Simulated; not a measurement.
# V2Cu2Li2O8, PBE: a self-consistent calculation at fixed positions

Program: an electronic-structure code (development build), plane waves with its own PAW datasets. The cell is strained, with displaced atoms. It was generated, and needn't be a real material.

## Input

Lengths are in Å, energies in eV and positions fractional. Keys for the starting density, mixing and convergence are left out.

```yaml
crystal:
  lattice:
    - [-0.025856, 5.820295, 0.037356]
    - [5.600102, -0.025153, -0.013604]
    - [2.797654, 2.869441, -4.352932]
  atoms:
    - { symbol: V, position: [0.623487, 0.367297, 0.251677] }
    - { symbol: V, position: [0.364099, 0.610291, 0.763982] }
    - { symbol: Cu, position: [0.997753, 0.992957, 0.009527] }
    - { symbol: Cu, position: [0.501211, 0.001877, 0.995996] }
    - { symbol: Li, position: [0.99968, 0.007399, 0.495463] }
    - { symbol: Li, position: [0.997591, 0.506532, 0.50613] }
    - { symbol: O, position: [0.241537, 0.246757, 0.510078] }
    - { symbol: O, position: [0.734065, 0.243681, 0.520625] }
    - { symbol: O, position: [0.746118, 0.751901, 0.497828] }
    - { symbol: O, position: [0.249992, 0.747974, 0.496732] }
    - { symbol: O, position: [0.254917, 0.25619, 0.000598] }
    - { symbol: O, position: [0.245984, 0.751352, 0.989341] }
    - { symbol: O, position: [0.752856, 0.241417, 0.010126] }
    - { symbol: O, position: [0.761616, 0.762861, 0.997764] }
kpoints:
  mp_grid: { grid: [4, 4, 4], shift: [0.5, 0.0, 0.0] }
magnetization:
  spin_polarized: false
scf:
  occupations: { method: fermi_dirac }
  lower_state_search: "off"
hamiltonian:
  pseudopotentials: { kind: paw }
  xc: pbe
basis:
  ecutwfc: 420
```

## Result

- Free energy: -24027.9718 eV per cell, -1716.2837 eV per atom (its zero depends on the PAW datasets)
- Energy extrapolated to zero smearing: -24027.8175 eV per cell
- Valence electrons: 118
- k-points at the start of the run: 32
- Spin: not polarised

Electrons near each atom are the smooth valence density's integral over a sphere (radii in Å: V 1.40, Cu 1.40, Li 1.40, O 0.95). The spheres may overlap, only waves up to 11 Å⁻¹ are summed, and the values aren't ionic charges.

| Atom | Electrons |
|---|---|
| V 1 | 13.48 |
| V 2 | 14.08 |
| Cu 3 | 18.96 |
| Cu 4 | 18.79 |
| Li 5 | 3.47 |
| Li 6 | 3.50 |
| O 7 | 5.61 |
| O 8 | 5.64 |
| O 9 | 5.62 |
| O 10 | 5.63 |
| O 11 | 5.78 |
| O 12 | 5.73 |
| O 13 | 5.73 |
| O 14 | 5.67 |

Long-wave Fourier components of the smooth valence density, as its integral over the cell times exp(-iG·r), in electrons:

| h k l | d, Å | Re | Im |
|---|---|---|---|
| 1 0 0 | 4.871 | -9.59 | -0.19 |
| 1 0 1 | 4.814 | 11.0 | -1.20 |
| 0 1 1 | 4.724 | 19.1 | -0.53 |
| 0 1 0 | 4.703 | 19.3 | -0.46 |
| 0 0 1 | 4.364 | 28.8 | 0.35 |
| 1 -1 0 | 4.053 | -0.13 | -0.16 |
| 1 1 1 | 4.017 | -0.21 | 1.12 |
| 1 -1 -1 | 2.989 | 16.1 | 1.54 |
| 1 1 0 | 2.964 | 16.0 | 4.38 |
| 1 -1 1 | 2.952 | -16.0 | -0.59 |
| 1 1 2 | 2.948 | -16.1 | -0.35 |
| 2 0 1 | 2.910 | 8.93 | 0.85 |
| 0 2 1 | 2.800 | 39.9 | 2.61 |
| 1 0 -1 | 2.616 | -14.2 | 0.47 |

This state isn't known to be the ground state.
